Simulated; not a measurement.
# Cs2Gd2Cd2Te6, PBE: a self-consistent calculation at fixed positions

Program: an electronic-structure code (development build), plane waves with its own PAW datasets. The cell is strained, with displaced atoms. It was generated, and needn't be a real material.

## Input

Lengths are in Å, energies in eV and positions fractional. Keys for the starting density, mixing and convergence are left out.

```yaml
crystal:
  lattice:
    - [4.381898, -0.016691, 0.004383]
    - [2.22199, -8.1635, 0.094036]
    - [-0.01148, 0.129347, -11.448356]
  atoms:
    - { symbol: Cs, position: [0.753821, 0.500587, 0.748166] }
    - { symbol: Cs, position: [0.220265, 0.509837, 0.242799] }
    - { symbol: Gd, position: [0.986151, 0.003097, 0.486296] }
    - { symbol: Gd, position: [0.014205, 0.0007, 0.001832] }
    - { symbol: Cd, position: [0.462047, 0.080879, 0.738928] }
    - { symbol: Cd, position: [0.519152, 0.928031, 0.245497] }
    - { symbol: Te, position: [0.398513, 0.270495, 0.563622] }
    - { symbol: Te, position: [0.618026, 0.744633, 0.047656] }
    - { symbol: Te, position: [0.657839, 0.757421, 0.467597] }
    - { symbol: Te, position: [0.368939, 0.241295, 0.947551] }
    - { symbol: Te, position: [0.981155, 0.891766, 0.736986] }
    - { symbol: Te, position: [0.911892, 0.142839, 0.233681] }
kpoints:
  mp_grid: { grid: [4, 3, 2], shift: [0.5, 0.0, 0.0] }
magnetization:
  spin_polarized: false
scf:
  occupations: { method: fermi_dirac }
  lower_state_search: "off"
hamiltonian:
  pseudopotentials: { kind: paw }
  xc: pbe
basis:
  ecutwfc: 420
```

## Result

- Free energy: -88391.2984 eV per cell, -7365.9415 eV per atom (its zero depends on the PAW datasets)
- Energy extrapolated to zero smearing: -88390.4277 eV per cell
- Valence electrons: 190
- k-points at the start of the run: 12
- Spin: not polarised

Electrons near each atom are the smooth valence density's integral over a sphere (radii in Å: Cs 1.40, Gd 1.40, Cd 1.40, Te 1.40). The spheres may overlap, only waves up to 11 Å⁻¹ are summed, and the values aren't ionic charges.

| Atom | Electrons |
|---|---|
| Cs 1 | 6.71 |
| Cs 2 | 6.70 |
| Gd 3 | 15.87 |
| Gd 4 | 15.89 |
| Cd 5 | 19.08 |
| Cd 6 | 18.82 |
| Te 7 | 14.25 |
| Te 8 | 14.22 |
| Te 9 | 14.20 |
| Te 10 | 14.23 |
| Te 11 | 14.34 |
| Te 12 | 14.26 |

Long-wave Fourier components of the smooth valence density, as its integral over the cell times exp(-iG·r), in electrons:

| h k l | d, Å | Re | Im |
|---|---|---|---|
| 0 0 1 | 11.446 | -0.12 | 1.67 |
| 0 1 0 | 8.153 | 70.7 | -2.98 |
| 0 1 -1 | 6.713 | -13.9 | -1.21 |
| 0 1 1 | 6.571 | 14.9 | -1.83 |
| 0 0 2 | 5.723 | -0.47 | -10.6 |
| 0 1 -2 | 4.735 | -8.05 | 6.52 |
| 0 1 2 | 4.635 | -9.12 | 3.81 |
| 1 1 0 | 4.240 | -18.6 | 6.19 |
| 1 0 0 | 4.224 | -15.2 | 8.10 |
| 0 2 0 | 4.077 | 6.83 | -0.19 |
| 1 1 -1 | 3.986 | 22.7 | -3.69 |
| 1 0 1 | 3.968 | 10.8 | -7.72 |
| 1 1 1 | 3.966 | -21.8 | -13.0 |
| 1 0 -1 | 3.957 | -10.9 | -3.08 |

This state isn't known to be the ground state.
